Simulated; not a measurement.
# Ga2LiRh, a composed functional: a self-consistent calculation at fixed positions

Program: an electronic-structure code (development build), plane waves with its own PAW datasets. The cell is a known structure type with other elements put in, then strained and with its atoms displaced. It was generated, and needn't be a real material.

## Input

Lengths are in Å, energies in eV and positions fractional. Keys for the starting density, mixing and convergence are left out.

```yaml
crystal:
  lattice:
    - [0.019804, 3.084835, 3.037383]
    - [3.087744, -0.007671, 3.064858]
    - [3.021261, 3.045827, 0.058813]
  atoms:
    - { symbol: Ga, position: [0.229013, 0.212615, 0.30973] }
    - { symbol: Ga, position: [0.755539, 0.758632, 0.705741] }
    - { symbol: Li, position: [0.504459, 0.492392, 0.502799] }
    - { symbol: Rh, position: [0.001297, 0.97396, 0.028656] }
kpoints:
  mp_grid: { grid: [3, 3, 4], shift: [0, 0, 0] }
magnetization:
  spin_polarized: false
scf:
  occupations: { method: fermi_dirac }
hamiltonian:
  pseudopotentials: { kind: paw }
  xc:
    exchange: pbe
    correlation: pbe
    exx: { coeff: 0.178, omega: 0.326 }
basis:
  ecutwfc: 420
```

## Result

The hybrid ran on the mesh above. Its free energy and density were then corrected to a 5×5×5 mesh, by adding the change that a PBE run showed between the two meshes.

- Free energy: -14177.6653 eV per cell, -3544.4163 eV per atom (its zero depends on the PAW datasets)
- Valence electrons: 46
- k-points at the start of the run: 19
- Spin: not polarised

Electrons near each atom are the smooth valence density's integral over a sphere (radii in Å: Ga 1.40, Li 1.40, Rh 1.40). The spheres may overlap, only waves up to 11 Å⁻¹ are summed, and the values aren't ionic charges.

| Atom | Electrons |
|---|---|
| Ga 1 | 12.13 |
| Ga 2 | 12.19 |
| Li 3 | 3.10 |
| Rh 4 | 16.50 |

Long-wave Fourier components of the smooth valence density, as its integral over the cell times exp(-iG·r), in electrons:

| h k l | d, Å | Re | Im |
|---|---|---|---|
| 0 1 0 | 3.555 | 12.8 | 2.16 |
| 1 1 1 | 3.543 | 12.1 | -0.14 |
| 1 0 0 | 3.512 | 11.7 | 0.04 |
| 0 0 1 | 3.453 | 3.51 | -1.84 |
| 1 0 1 | 3.069 | -5.14 | -2.16 |
| 0 1 1 | 3.043 | -5.16 | -0.88 |
| 1 1 0 | 3.021 | -4.98 | -0.74 |
| 1 -1 0 | 2.178 | 23.7 | -2.01 |
| 1 2 1 | 2.175 | 23.5 | 3.77 |
| 2 1 1 | 2.164 | 23.6 | 1.76 |
| 1 1 2 | 2.144 | 21.9 | -0.96 |
| 0 1 -1 | 2.141 | 21.3 | 4.36 |
| 1 0 -1 | 2.114 | 21.7 | 2.50 |
| 0 2 1 | 1.856 | 4.85 | 0.80 |

This state isn't known to be the ground state.
